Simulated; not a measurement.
# F6PtMn, r2SCAN with spin-orbit coupling: a self-consistent calculation at fixed positions

Program: an electronic-structure code (development build), plane waves with its own PAW datasets. The cell matches entry 1536610 of the Crystallography Open Database, at 1.012 times its volume per atom.

## Input

Lengths are in Å, energies in eV and positions fractional. Keys for the starting density, mixing and convergence are left out.

```yaml
crystal:
  lattice:
    - [5.109385, 0.0, 0.0]
    - [-2.554693, 4.424858, 0.0]
    - [0.0, -2.949902, 4.761395]
  atoms:
    - { symbol: F, position: [0.239, 0.888, 0.76] }
    - { symbol: F, position: [0.872, 0.111, 0.76] }
    - { symbol: F, position: [0.649, 0.521, 0.76] }
    - { symbol: F, position: [0.761, 0.112, 0.24] }
    - { symbol: F, position: [0.128, 0.889, 0.24] }
    - { symbol: F, position: [0.351, 0.479, 0.24] }
    - { symbol: Pt, position: [0.0, 0.0, 0.0] }
    - { symbol: Mn, position: [0.5, 0.0, 0.5], spin: 4.5, spin_axis: [0.0, -0.52666, 0.85008] }
kpoints:
  mp_grid: { grid: [4, 5, 4], shift: [0.5, 0.5, 0.5] }
magnetization:
  noncollinear: true
  spin_orbit: true
scf:
  occupations: { method: fermi_dirac }
hamiltonian:
  pseudopotentials: { kind: paw_fr }
  xc: r2scan
basis:
  ecutwfc: 500
```

## Result

- Free energy: -21272.4206 eV per cell, -2659.0526 eV per atom (its zero depends on the PAW datasets)
- Energy extrapolated to zero smearing: -21272.4206 eV per cell
- Valence electrons: 75
- k-points at the start of the run: 40
- Spin: spinor wavefunctions
- Total spin moment of the cell: about (0.0, -2.6, 4.2) μB

Electrons near each atom are the smooth valence density's integral over a sphere (radii in Å: F 0.96, Pt 1.40, Mn 1.40). The spheres may overlap, only waves up to 11 Å⁻¹ are summed, and the values aren't ionic charges. The spin moments are the program's own, under a smooth weight round each atom that overlaps its neighbours', so an atom can show some of a neighbour's spin and they needn't add up to the total.

| Atom | Electrons | Spin moment (x, y, z), μB |
|---|---|---|
| F 1 | 6.79 | 0.00, -0.09, 0.15 |
| F 2 | 6.79 | 0.00, -0.10, 0.15 |
| F 3 | 6.79 | 0.00, -0.10, 0.15 |
| F 4 | 6.79 | 0.00, -0.09, 0.15 |
| F 5 | 6.79 | 0.00, -0.10, 0.15 |
| F 6 | 6.79 | 0.00, -0.10, 0.15 |
| Pt 7 | 17.86 | -0.01, -0.07, 0.11 |
| Mn 8 | 14.23 | 0.00, -2.24, 3.62 |

Long-wave Fourier components of the smooth valence density, as its integral over the cell times exp(-iG·r), in electrons:

| h k l | d, Å | Re | Im |
|---|---|---|---|
| 0 0 1 | 4.761 | 4.09 | 0.00 |
| 1 -1 0 | 4.227 | 3.48 | 0.00 |
| 1 0 0 | 4.227 | 3.47 | 0.00 |
| 0 1 -1 | 4.227 | 3.48 | 0.00 |
| 0 1 0 | 3.761 | 30.3 | 0.00 |
| 1 -1 1 | 3.761 | 30.3 | 0.00 |
| 1 0 -1 | 3.761 | 30.3 | 0.00 |
| 1 -1 -1 | 2.779 | 14.2 | 0.00 |
| 1 0 1 | 2.779 | 14.2 | 0.00 |
| 0 1 -2 | 2.779 | 14.2 | 0.00 |
| 1 -2 1 | 2.555 | 5.03 | 0.00 |
| 1 1 -1 | 2.555 | 5.03 | 0.00 |
| 2 -1 0 | 2.555 | 5.03 | 0.00 |
| 0 1 1 | 2.400 | -1.50 | 0.00 |

This state isn't known to be the ground state.
